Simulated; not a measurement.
# Pt2Si2TmCl2S2Er2, r2SCAN: a self-consistent calculation at fixed positions

Program: an electronic-structure code (development build), plane waves with its own PAW datasets. The cell is a stack of two films. It was generated, and needn't be a real material.

## Input

Lengths are in Å, energies in eV and positions fractional. Keys for the starting density, mixing and convergence are left out.

```yaml
crystal:
  lattice:
    - [4.169775, -0.001044, -0.003064]
    - [-0.001044, 4.163704, 0.00748]
    - [-0.009972, 0.024349, 13.563495]
  atoms:
    - { symbol: Pt, position: [0.625414, 0.846215, 0.219853] }
    - { symbol: Pt, position: [0.14207, 0.431831, 0.23375] }
    - { symbol: Si, position: [0.161295, 0.908667, 0.127526] }
    - { symbol: Si, position: [0.599768, 0.383346, 0.331623] }
    - { symbol: Tm, position: [0.635981, 0.393503, 0.044853] }
    - { symbol: Cl, position: [0.370217, 0.051689, 0.89452] }
    - { symbol: Cl, position: [0.937339, 0.648979, 0.899732] }
    - { symbol: S, position: [0.410545, 0.625293, 0.706453] }
    - { symbol: S, position: [0.931286, 0.147068, 0.534353] }
    - { symbol: Er, position: [0.369435, 0.585419, 0.474294] }
    - { symbol: Er, position: [0.916424, 0.146119, 0.767132] }
kpoints:
  mp_grid: { grid: [4, 4, 2], shift: [0.5, 0.0, 0.5] }
magnetization:
  spin_polarized: false
scf:
  occupations: { method: fermi_dirac, width: 0.0229 }
  lower_state_search: standard
hamiltonian:
  pseudopotentials: { kind: paw }
  xc: r2scan
basis:
  ecutwfc: 500
```

## Result

- Free energy: -67457.5403 eV per cell, -6132.5037 eV per atom (its zero depends on the PAW datasets)
- Energy extrapolated to zero smearing: -67457.4747 eV per cell
- Valence electrons: 137
- k-points at the start of the run: 16
- Spin: not polarised

Electrons near each atom are the smooth valence density's integral over a sphere (radii in Å: Pt 1.40, Si 1.40, Tm 1.40, Cl 1.28, S 1.32, Er 1.40). The spheres may overlap, only waves up to 11 Å⁻¹ are summed, and the values aren't ionic charges.

| Atom | Electrons |
|---|---|
| Pt 1 | 17.22 |
| Pt 2 | 17.18 |
| Si 3 | 3.63 |
| Si 4 | 3.71 |
| Tm 5 | 20.85 |
| Cl 6 | 6.39 |
| Cl 7 | 6.41 |
| S 8 | 5.24 |
| S 9 | 5.23 |
| Er 10 | 20.01 |
| Er 11 | 19.83 |

Long-wave Fourier components of the smooth valence density, as its integral over the cell times exp(-iG·r), in electrons:

| h k l | d, Å | Re | Im |
|---|---|---|---|
| 0 0 1 | 13.563 | 12.1 | -14.0 |
| 0 0 2 | 6.782 | -11.9 | -3.47 |
| 0 0 3 | 4.521 | -24.2 | -5.74 |
| 1 0 0 | 4.170 | -9.29 | 6.16 |
| 0 1 0 | 4.164 | -22.0 | -8.90 |
| 1 0 -1 | 3.987 | 5.64 | 3.58 |
| 0 1 1 | 3.984 | 16.8 | 6.49 |
| 1 0 1 | 3.984 | -4.63 | 42.2 |
| 0 1 -1 | 3.976 | -9.57 | -33.7 |
| 1 0 -2 | 3.554 | -35.6 | -10.8 |
| 0 1 2 | 3.554 | -27.4 | 7.35 |
| 1 0 2 | 3.550 | -17.1 | 1.95 |
| 0 1 -2 | 3.543 | -21.7 | -0.84 |
| 0 0 4 | 3.391 | 47.7 | 4.41 |

This state isn't known to be the ground state.
